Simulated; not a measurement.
# Si2Yb, r2SCANh: a self-consistent calculation at fixed positions

Program: an electronic-structure code (development build), plane waves with its own PAW datasets. The cell is a known structure type with other elements put in, at an estimated volume. It was generated, and needn't be a real material.

## Input

Lengths are in Å, energies in eV and positions fractional. Keys for the starting density, mixing and convergence are left out.

```yaml
crystal:
  lattice:
    - [1.896961, 3.285632, 0.0]
    - [-1.896961, 3.285632, 0.0]
    - [0.0, 0.0, 4.017655]
  atoms:
    - { symbol: Si, position: [0.3333, 0.3334, 0.5] }
    - { symbol: Si, position: [0.6666, 0.6667, 0.5] }
    - { symbol: Yb, position: [0.0, 0.0, 0.0] }
kpoints:
  mp_grid: { grid: [3, 3, 3], shift: [0, 0, 0] }
magnetization:
  spin_polarized: false
scf:
  occupations: { method: fermi_dirac }
hamiltonian:
  pseudopotentials: { kind: paw }
  xc: r2scanh
basis:
  ecutwfc: 500
```

## Result

The hybrid ran on the mesh above. Its free energy and density were then corrected to a 6×6×5 mesh, by adding the change that an r2SCAN run showed between the two meshes.

- Free energy: -15082.6857 eV per cell, -5027.5619 eV per atom (its zero depends on the PAW datasets)
- Valence electrons: 32
- k-points at the start of the run: 8
- Spin: not polarised

Electrons near each atom are the smooth valence density's integral over a sphere (radii in Å: Si 1.40, Yb 1.40). The spheres may overlap, only waves up to 11 Å⁻¹ are summed, and the values aren't ionic charges.

| Atom | Electrons |
|---|---|
| Si 1 | 4.03 |
| Si 2 | 4.03 |
| Yb 3 | 22.27 |

Long-wave Fourier components of the smooth valence density, as its integral over the cell times exp(-iG·r), in electrons:

| h k l | d, Å | Re | Im |
|---|---|---|---|
| 0 0 1 | 4.018 | 15.1 | 0.00 |
| 0 1 0 | 3.286 | 15.9 | 0.00 |
| 1 0 0 | 3.286 | 15.9 | 0.00 |
| 1 1 0 | 3.286 | 15.9 | 0.00 |
| 0 1 1 | 2.543 | 15.3 | 0.00 |
| 0 1 -1 | 2.543 | 15.3 | 0.00 |
| 1 0 1 | 2.543 | 15.3 | 0.00 |
| 1 0 -1 | 2.543 | 15.3 | 0.00 |
| 1 1 1 | 2.543 | 15.3 | 0.00 |
| 1 1 -1 | 2.543 | 15.3 | 0.00 |
| 0 0 2 | 2.009 | 12.0 | 0.00 |
| 1 -1 0 | 1.897 | 11.0 | 0.00 |
| 1 2 0 | 1.897 | 11.0 | 0.00 |
| 2 1 0 | 1.897 | 11.0 | 0.00 |

This state isn't known to be the ground state.
